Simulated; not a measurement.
# Sr6Ga2Fe6, PBE: a self-consistent calculation at fixed positions

Program: an electronic-structure code (development build), plane waves with its own PAW datasets. The cell is a known structure type with other elements put in, at an estimated volume. It was generated, and needn't be a real material.

## Input

Lengths are in Å, energies in eV and positions fractional. Keys for the starting density, mixing and convergence are left out.

```yaml
crystal:
  lattice:
    - [7.825854, 0.0, 0.0]
    - [-3.912927, 6.777392, 0.0]
    - [0.0, 0.0, 5.582525]
  atoms:
    - { symbol: Sr, position: [0.35678, 0.28378, 0.25] }
    - { symbol: Sr, position: [0.073, 0.35678, 0.75] }
    - { symbol: Sr, position: [0.71622, 0.073, 0.25] }
    - { symbol: Sr, position: [0.64322, 0.71622, 0.75] }
    - { symbol: Sr, position: [0.927, 0.64322, 0.25] }
    - { symbol: Sr, position: [0.28378, 0.927, 0.75] }
    - { symbol: Ga, position: [0.3333, 0.6667, 0.25] }
    - { symbol: Ga, position: [0.6666, 0.3333, 0.75] }
    - { symbol: Fe, position: [0.0922, 0.3988, 0.25] }
    - { symbol: Fe, position: [0.6934, 0.0922, 0.75] }
    - { symbol: Fe, position: [0.6012, 0.6934, 0.25] }
    - { symbol: Fe, position: [0.9078, 0.6012, 0.75] }
    - { symbol: Fe, position: [0.3066, 0.9078, 0.25] }
    - { symbol: Fe, position: [0.3988, 0.3066, 0.75] }
kpoints:
  mp_grid: { grid: [3, 3, 3], shift: [0.0, 0.0, 0.0] }
magnetization:
  spin_polarized: false
scf:
  occupations: { method: fermi_dirac }
  lower_state_search: "off"
hamiltonian:
  pseudopotentials: { kind: paw }
  xc: pbe
basis:
  ecutwfc: 420
```

## Result

- Free energy: -55691.6691 eV per cell, -3977.9764 eV per atom (its zero depends on the PAW datasets)
- Energy extrapolated to zero smearing: -55691.0592 eV per cell
- Valence electrons: 182
- k-points at the start of the run: 10
- Spin: not polarised

Electrons near each atom are the smooth valence density's integral over a sphere (radii in Å: Sr 1.40, Ga 1.40, Fe 1.40). The spheres may overlap, only waves up to 11 Å⁻¹ are summed, and the values aren't ionic charges.

| Atom | Electrons |
|---|---|
| Sr 1 | 8.33 |
| Sr 2 | 8.33 |
| Sr 3 | 8.33 |
| Sr 4 | 8.33 |
| Sr 5 | 8.33 |
| Sr 6 | 8.33 |
| Ga 7 | 13.56 |
| Ga 8 | 13.56 |
| Fe 9 | 16.00 |
| Fe 10 | 15.99 |
| Fe 11 | 15.99 |
| Fe 12 | 16.00 |
| Fe 13 | 16.00 |
| Fe 14 | 16.00 |

Long-wave Fourier components of the smooth valence density, as its integral over the cell times exp(-iG·r), in electrons:

| h k l | d, Å | Re | Im |
|---|---|---|---|
| 0 1 0 | 6.777 | -20.3 | 0.00 |
| 1 0 0 | 6.777 | -20.3 | 0.00 |
| 1 -1 0 | 6.777 | -20.3 | 0.00 |
| 0 1 1 | 4.309 | 34.5 | 0.00 |
| 0 1 -1 | 4.309 | -34.5 | 0.00 |
| 1 0 1 | 4.309 | -34.5 | -0.01 |
| 1 0 -1 | 4.309 | 34.5 | 0.01 |
| 1 -1 1 | 4.309 | 34.5 | 0.01 |
| 1 -1 -1 | 4.309 | -34.5 | -0.01 |
| 1 1 0 | 3.913 | -22.7 | 0.01 |
| 1 -2 0 | 3.913 | -22.7 | 0.01 |
| 2 -1 0 | 3.913 | -22.7 | 0.01 |
| 0 2 0 | 3.389 | -16.7 | 0.00 |
| 2 0 0 | 3.389 | -16.7 | -0.01 |

This state isn't known to be the ground state.
